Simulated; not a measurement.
# Ir6Pr2B4, PBE: a self-consistent calculation at fixed positions

Program: an electronic-structure code (development build), plane waves with its own PAW datasets. The cell matches entry 1510724 of the Crystallography Open Database, at 1.009 times its volume per atom.

## Input

Lengths are in Å, energies in eV and positions fractional. Keys for the starting density, mixing and convergence are left out.

```yaml
crystal:
  lattice:
    - [2.76309569, 4.78581913, 0.0]
    - [8.28928707, -4.78581913, 0.0]
    - [0.0, 0.0, 3.11193621]
  atoms:
    - { symbol: Ir, position: [0.25, 0.25, 0.5], spin: 1.0 }
    - { symbol: Ir, position: [0.75, 0.75, 0.5], spin: -1.0 }
    - { symbol: Ir, position: [0.0, 0.5, 0.5], spin: 1.0 }
    - { symbol: Ir, position: [0.5, 0.0, 0.5], spin: -1.0 }
    - { symbol: Ir, position: [0.25, 0.75, 0.5], spin: 1.0 }
    - { symbol: Ir, position: [0.75, 0.25, 0.5], spin: -1.0 }
    - { symbol: Pr, position: [0.0, 0.0, 0.0], spin: 2.0 }
    - { symbol: Pr, position: [0.5, 0.5, 0.0], spin: -2.0 }
    - { symbol: B, position: [0.0, 0.3333, 0.0] }
    - { symbol: B, position: [0.5, 0.8333, 0.0] }
    - { symbol: B, position: [0.49995, 0.16665, 0.0] }
    - { symbol: B, position: [0.99995, 0.66665, 0.0] }
kpoints:
  mp_grid: { grid: [3, 2, 6], shift: [0.0, 0.5, 0.5] }
magnetization:
  spin_polarized: true
scf:
  occupations: { method: methfessel_paxton, width: 0.0648 }
hamiltonian:
  pseudopotentials: { kind: paw }
  xc: pbe
basis:
  ecutwfc: 420
```

## Result

- Free energy: -86112.4210 eV per cell, -7176.0351 eV per atom (its zero depends on the PAW datasets)
- Energy extrapolated to zero smearing: -86112.4189 eV per cell
- Valence electrons: 140
- k-points at the start of the run: 9
- Spin: collinear
- Total spin moment of the cell: about 0.0 μB

Electrons near each atom are the smooth valence density's integral over a sphere (radii in Å: Ir 1.40, Pr 1.40, B 1.15). The spheres may overlap, only waves up to 11 Å⁻¹ are summed, and the values aren't ionic charges. The spin moments are the program's own, from other spheres that don't overlap.

| Atom | Electrons | Spin moment, μB |
|---|---|---|
| Ir 1 | 16.29 | 0.00 |
| Ir 2 | 16.29 | 0.00 |
| Ir 3 | 16.28 | 0.01 |
| Ir 4 | 16.28 | -0.01 |
| Ir 5 | 16.28 | 0.00 |
| Ir 6 | 16.28 | 0.00 |
| Pr 7 | 10.56 | 1.95 |
| Pr 8 | 10.56 | -1.95 |
| B 9 | 3.14 | 0.00 |
| B 10 | 3.14 | 0.00 |
| B 11 | 3.14 | 0.00 |
| B 12 | 3.14 | 0.00 |

Long-wave Fourier components of the smooth valence density, as the integral over the cell of the density times exp(-iG·r), in electrons:

| h k l | d, Å | Re | Im |
|---|---|---|---|
| 0 2 0 | 4.786 | -13.4 | 0.00 |
| 1 1 0 | 4.786 | -13.4 | 0.00 |
| 1 -1 0 | 4.786 | -13.4 | 0.00 |
| 0 0 1 | 3.112 | -44.2 | 0.00 |
| 1 3 0 | 2.763 | -4.06 | 0.00 |
| 1 -3 0 | 2.763 | -4.06 | 0.00 |
| 2 0 0 | 2.763 | -4.06 | 0.00 |
| 0 2 1 | 2.609 | 23.8 | 0.00 |
| 0 2 -1 | 2.609 | 23.8 | 0.00 |
| 1 1 1 | 2.609 | 23.8 | 0.00 |
| 1 1 -1 | 2.609 | 23.8 | 0.00 |
| 1 -1 1 | 2.609 | 23.8 | 0.00 |
| 1 -1 -1 | 2.609 | 23.8 | 0.00 |
| 0 4 0 | 2.393 | 51.1 | 0.00 |

This state isn't known to be the ground state. An open f shell has many self-consistent states, and a run often ends in a higher one.
